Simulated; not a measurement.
# Ag2Mg2As2, a composed functional: a self-consistent calculation at fixed positions

Program: an electronic-structure code (development build), plane waves with its own PAW datasets. The cell is strained, with displaced atoms. It was generated, and needn't be a real material.

## Input

Lengths are in Å, energies in eV and positions fractional. Keys for the starting density, mixing and convergence are left out.

```yaml
crystal:
  lattice:
    - [-2.974088, 6.357507, 3.208054]
    - [3.097006, 0.109602, 3.111768]
    - [3.159041, 3.247447, 0.047566]
  atoms:
    - { symbol: Ag, position: [0.134721, 0.369068, 0.252659] }
    - { symbol: Ag, position: [0.682061, 0.799364, 0.242631] }
    - { symbol: Mg, position: [0.012593, 0.063011, 0.952777] }
    - { symbol: Mg, position: [0.510203, 0.441378, 0.047583] }
    - { symbol: As, position: [0.28503, 0.811971, 0.420539] }
    - { symbol: As, position: [0.728469, 0.218841, 0.483281] }
kpoints:
  mp_grid: { grid: [2, 3, 3], shift: [0, 0, 0] }
magnetization:
  spin_polarized: false
scf:
  occupations: { method: fermi_dirac, width: 0.0431 }
hamiltonian:
  pseudopotentials: { kind: paw }
  xc: { exchange: pbesol, correlation: pbesol, exx: { coeff: 0.4 } }
basis:
  ecutwfc: 420
```

## Result

The hybrid ran on the mesh above. Its free energy and density were then corrected to a 3×5×5 mesh, by adding the change that a PBEsol run showed between the two meshes.

- Free energy: -28620.8010 eV per cell, -4770.1335 eV per atom (its zero depends on the PAW datasets)
- Valence electrons: 88
- k-points at the start of the run: 10
- Spin: not polarised

Electrons near each atom are the smooth valence density's integral over a sphere (radii in Å: Ag 1.40, Mg 1.40, As 1.40). The spheres may overlap, only waves up to 11 Å⁻¹ are summed, and the values aren't ionic charges.

| Atom | Electrons |
|---|---|
| Ag 1 | 18.23 |
| Ag 2 | 18.42 |
| Mg 3 | 8.91 |
| Mg 4 | 8.87 |
| As 5 | 14.05 |
| As 6 | 14.24 |

Long-wave Fourier components of the smooth valence density, as the integral over the cell of the density times exp(-iG·r), in electrons:

| h k l | d, Å | Re | Im |
|---|---|---|---|
| 1 0 0 | 7.207 | -0.53 | 2.86 |
| 1 0 1 | 3.831 | 1.78 | 1.48 |
| 0 1 1 | 3.793 | 1.34 | 4.55 |
| 0 1 0 | 3.714 | 1.11 | -3.20 |
| 1 1 1 | 3.698 | -8.28 | 23.6 |
| 0 0 1 | 3.625 | -6.20 | -35.1 |
| 2 0 0 | 3.604 | -17.1 | -25.0 |
| 1 -1 0 | 3.531 | 3.67 | 21.3 |
| 2 0 1 | 3.183 | 10.5 | 12.5 |
| 1 1 0 | 3.111 | 5.46 | -4.84 |
| 1 -1 -1 | 3.095 | 12.9 | 5.22 |
| 2 1 1 | 2.946 | 7.72 | 0.62 |
| 1 0 -1 | 2.857 | 4.02 | -2.87 |
| 2 -1 0 | 2.813 | 0.61 | 16.8 |

This state isn't known to be the ground state.
